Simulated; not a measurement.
# Ba2V2O6, r2SCAN +U: a self-consistent calculation at fixed positions

Program: an electronic-structure code (development build), plane waves with its own PAW datasets. The cell is a known structure type with other elements put in, at an estimated volume. It was generated, and needn't be a real material. It carries a charge of -1 e.

## Input

Lengths are in Å, energies in eV and positions fractional. Keys for the starting density, mixing and convergence are left out.

```yaml
crystal:
  lattice:
    - [-3.96017938, -2.82001582, 2.82871411]
    - [-3.96017938, 2.82001582, -2.82871411]
    - [0.0, 2.82001582, 2.82871411]
  atoms:
    - { symbol: Ba, position: [0.0, 0.0, 0.0] }
    - { symbol: Ba, position: [0.5, 0.5, 0.0] }
    - { symbol: V, position: [0.00395, 0.49605, 0.5079] }
    - { symbol: V, position: [0.50395, 0.99605, 0.5079] }
    - { symbol: O, position: [0.24605, 0.75395, 0.4921] }
    - { symbol: O, position: [0.74605, 0.25395, 0.4921] }
    - { symbol: O, position: [0.246855, 0.253145, 0.50251] }
    - { symbol: O, position: [0.746855, 0.753145, 0.50251] }
    - { symbol: O, position: [0.001255, 0.498745, 0.99371] }
    - { symbol: O, position: [0.501255, 0.998745, 0.99371] }
kpoints:
  mp_grid: { grid: [3, 3, 5], shift: [0.0, 0.0, 0.5] }
magnetization:
  spin_polarized: true
scf:
  occupations: { method: fermi_dirac }
hamiltonian:
  pseudopotentials: { kind: paw }
  xc: r2scan
  hubbard:
    projectors: all-electron-ortho-atomic
    sites: [{ species: V, l: d, u_eff: 2.05 }]
total_charge: -1
basis:
  ecutwfc: 500
```

## Result

- Free energy: -21172.9545 eV per cell, -2117.2955 eV per atom (its zero depends on the PAW datasets)
- Energy extrapolated to zero smearing: -21172.9240 eV per cell
- Valence electrons: 83
- k-points at the start of the run: 23 (the crystal's symmetry wasn't imposed)
- Spin: collinear
- Total spin moment of the cell: about 3.0 μB

Electrons near each atom are the smooth valence density's integral over a sphere (radii in Å: Ba 1.40, V 1.40, O 0.95). The spheres may overlap, only waves up to 11 Å⁻¹ are summed, and the values aren't ionic charges. The spin moments are the program's own, from other spheres that don't overlap.

| Atom | Electrons | Spin moment, μB |
|---|---|---|
| Ba 1 | 7.49 | 0.00 |
| Ba 2 | 7.49 | 0.00 |
| V 3 | 12.96 | 1.23 |
| V 4 | 12.96 | 1.23 |
| O 5 | 5.78 | -0.04 |
| O 6 | 5.78 | -0.04 |
| O 7 | 5.78 | -0.02 |
| O 8 | 5.78 | -0.02 |
| O 9 | 5.78 | -0.03 |
| O 10 | 5.78 | -0.03 |

Long-wave Fourier components of the smooth valence density, as the integral over the cell of the density times exp(-iG·r), in electrons:

| h k l | d, Å | Re | Im |
|---|---|---|---|
| 0 0 1 | 3.994 | -19.3 | 1.03 |
| 1 -1 0 | 3.994 | -19.2 | 1.03 |
| 1 1 0 | 3.960 | -19.3 | 0.00 |
| 0 1 -1 | 3.260 | -0.04 | -0.01 |
| 1 0 1 | 3.260 | -0.04 | 0.01 |
| 0 1 1 | 3.253 | 0.04 | 0.00 |
| 1 0 -1 | 3.253 | 0.04 | 0.00 |
| 1 -1 1 | 2.829 | 12.9 | -1.14 |
| 1 -1 -1 | 2.820 | 13.0 | 0.00 |
| 1 1 1 | 2.812 | 12.9 | -1.71 |
| 1 1 -1 | 2.812 | 12.9 | 1.71 |
| 0 2 0 | 2.812 | 12.9 | 1.71 |
| 2 0 0 | 2.812 | 12.9 | -1.71 |
| 0 2 -1 | 2.302 | 12.2 | -2.42 |

This state isn't known to be the ground state.
